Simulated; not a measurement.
# Sb8Th6, a composed functional: a self-consistent calculation at fixed positions

Program: an electronic-structure code (development build), plane waves with its own PAW datasets. The cell is strained, with displaced atoms. It was generated, and needn't be a real material.

## Input

Lengths are in Å, energies in eV and positions fractional. Keys for the starting density, mixing and convergence are left out.

```yaml
crystal:
  lattice:
    - [-4.767523, 4.779812, 4.725534]
    - [4.752366, -4.734406, 4.664971]
    - [4.558514, 4.525397, -4.680128]
  atoms:
    - { symbol: Sb, position: [0.190002, 0.167772, 0.168751] }
    - { symbol: Sb, position: [0.793711, 0.482034, 0.948638] }
    - { symbol: Sb, position: [0.510489, 0.981339, 0.328618] }
    - { symbol: Sb, position: [0.972261, 0.841869, 0.462864] }
    - { symbol: Sb, position: [0.332232, 0.503717, 0.9642] }
    - { symbol: Sb, position: [0.653874, 0.627771, 0.649584] }
    - { symbol: Sb, position: [0.009296, 0.352953, 0.552648] }
    - { symbol: Sb, position: [0.480541, 0.021267, 0.844211] }
    - { symbol: Th, position: [0.259407, 0.612622, 0.363492] }
    - { symbol: Th, position: [0.382316, 0.281309, 0.663266] }
    - { symbol: Th, position: [0.736022, 0.861175, 0.129228] }
    - { symbol: Th, position: [0.114676, 0.700154, 0.893569] }
    - { symbol: Th, position: [0.613109, 0.368608, 0.256208] }
    - { symbol: Th, position: [0.853296, 0.142676, 0.763781] }
kpoints:
  mp_grid: { grid: [3, 3, 3], shift: [0.5, 0.0, 0.5] }
magnetization:
  spin_polarized: false
scf:
  occupations: { method: fermi_dirac }
  lower_state_search: "off"
hamiltonian:
  pseudopotentials: { kind: paw }
  xc: { exchange: pbe, correlation: lda }
basis:
  ecutwfc: 420
```

## Result

- Free energy: -132384.7879 eV per cell, -9456.0563 eV per atom (its zero depends on the PAW datasets)
- Energy extrapolated to zero smearing: -132384.7171 eV per cell
- Valence electrons: 192
- k-points at the start of the run: 14
- Spin: not polarised

Electrons near each atom are the smooth valence density's integral over a sphere (radii in Å: Sb 1.40, Th 1.40). The spheres may overlap, only waves up to 11 Å⁻¹ are summed, and the values aren't ionic charges.

| Atom | Electrons |
|---|---|
| Sb 1 | 13.35 |
| Sb 2 | 13.57 |
| Sb 3 | 13.44 |
| Sb 4 | 13.36 |
| Sb 5 | 13.63 |
| Sb 6 | 13.44 |
| Sb 7 | 13.49 |
| Sb 8 | 13.36 |
| Th 9 | 8.51 |
| Th 10 | 8.78 |
| Th 11 | 8.66 |
| Th 12 | 8.75 |
| Th 13 | 8.62 |
| Th 14 | 8.60 |

Long-wave Fourier components of the smooth valence density, as its integral over the cell times exp(-iG·r), in electrons:

| h k l | d, Å | Re | Im |
|---|---|---|---|
| 1 -1 0 | 6.729 | 1.88 | -0.84 |
| 1 0 0 | 6.639 | -8.42 | 1.65 |
| 1 0 -1 | 6.619 | -2.28 | -6.62 |
| 0 1 0 | 6.599 | -9.71 | -4.07 |
| 0 1 -1 | 6.575 | -10.9 | 12.9 |
| 0 0 1 | 6.434 | 2.98 | 6.77 |
| 1 1 -1 | 4.695 | -4.92 | -0.60 |
| 1 -1 -1 | 4.652 | -4.56 | 2.13 |
| 1 -1 1 | 4.649 | -3.91 | -9.16 |
| 2 -1 0 | 3.876 | 22.8 | 1.86 |
| 2 -1 -1 | 3.872 | 22.3 | 1.25 |
| 2 0 -1 | 3.867 | -17.7 | 1.30 |
| 1 -2 0 | 3.852 | -16.6 | -3.87 |
| 1 -2 1 | 3.846 | 22.2 | -2.61 |

This state isn't known to be the ground state.
